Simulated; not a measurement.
# Br8Pa2, a composed functional: a self-consistent calculation at fixed positions

Program: an electronic-structure code (development build), plane waves with its own PAW datasets. The cell is strained, with displaced atoms. It was generated, and needn't be a real material.

## Input

Lengths are in Å, energies in eV and positions fractional. Keys for the starting density, mixing and convergence are left out.

```yaml
crystal:
  lattice:
    - [-4.442473, 4.407561, 4.331129]
    - [4.173847, -4.352497, 3.97217]
    - [4.790109, 4.700134, -4.270065]
  atoms:
    - { symbol: Br, position: [0.322326, 0.80528, 0.547264] }
    - { symbol: Br, position: [0.789295, 0.745066, 0.411262] }
    - { symbol: Br, position: [0.747094, 0.791629, 0.939466] }
    - { symbol: Br, position: [0.813506, 0.366317, 0.057108] }
    - { symbol: Br, position: [0.62985, 0.204011, 0.437645] }
    - { symbol: Br, position: [0.15815, 0.641627, 0.931262] }
    - { symbol: Br, position: [0.274476, 0.210536, 0.080724] }
    - { symbol: Br, position: [0.182913, 0.270493, 0.574899] }
    - { symbol: Pa, position: [0.133525, 0.882095, 0.22313] }
    - { symbol: Pa, position: [0.87866, 0.10074, 0.766901] }
kpoints:
  mp_grid: { grid: [3, 3, 3], shift: [0.5, 0.5, 0.0] }
magnetization:
  spin_polarized: false
scf:
  occupations: { method: fermi_dirac }
  lower_state_search: "off"
hamiltonian:
  pseudopotentials: { kind: paw }
  xc: { exchange: { slater: 0.45, rpw86: 0.55 }, correlation: lyp }
basis:
  ecutwfc: 420
```

## Result

- Free energy: -48901.7258 eV per cell, -4890.1726 eV per atom (its zero depends on the PAW datasets)
- Energy extrapolated to zero smearing: -48901.4216 eV per cell
- Valence electrons: 82
- k-points at the start of the run: 14
- Spin: not polarised

Electrons near each atom are the smooth valence density's integral over a sphere (radii in Å: Br 1.40, Pa 1.40). The spheres may overlap, only waves up to 11 Å⁻¹ are summed, and the values aren't ionic charges.

| Atom | Electrons |
|---|---|
| Br 1 | 6.04 |
| Br 2 | 6.05 |
| Br 3 | 6.11 |
| Br 4 | 6.08 |
| Br 5 | 6.02 |
| Br 6 | 6.18 |
| Br 7 | 6.09 |
| Br 8 | 6.02 |
| Pa 9 | 9.65 |
| Pa 10 | 9.54 |

Long-wave Fourier components of the smooth valence density, as its integral over the cell times exp(-iG·r), in electrons:

| h k l | d, Å | Re | Im |
|---|---|---|---|
| 0 0 1 | 6.631 | 2.70 | -1.20 |
| 1 0 -1 | 6.287 | 15.1 | -1.07 |
| 1 0 0 | 6.177 | 15.1 | -0.63 |
| 1 -1 0 | 6.136 | 0.80 | -2.62 |
| 0 1 -1 | 6.072 | -10.6 | 0.85 |
| 0 1 0 | 5.884 | 12.7 | 0.82 |
| 1 -1 1 | 4.543 | -19.4 | -1.20 |
| 1 -1 -1 | 4.465 | 20.4 | -1.89 |
| 1 1 -1 | 4.144 | 1.54 | -0.39 |
| 1 0 -2 | 3.783 | 5.99 | 1.03 |
| 0 1 -2 | 3.757 | -0.45 | 0.44 |
| 1 0 1 | 3.711 | 2.03 | 2.73 |
| 0 1 1 | 3.624 | 0.56 | 0.67 |
| 2 -1 -1 | 3.613 | -1.92 | -3.70 |

This state isn't known to be the ground state.
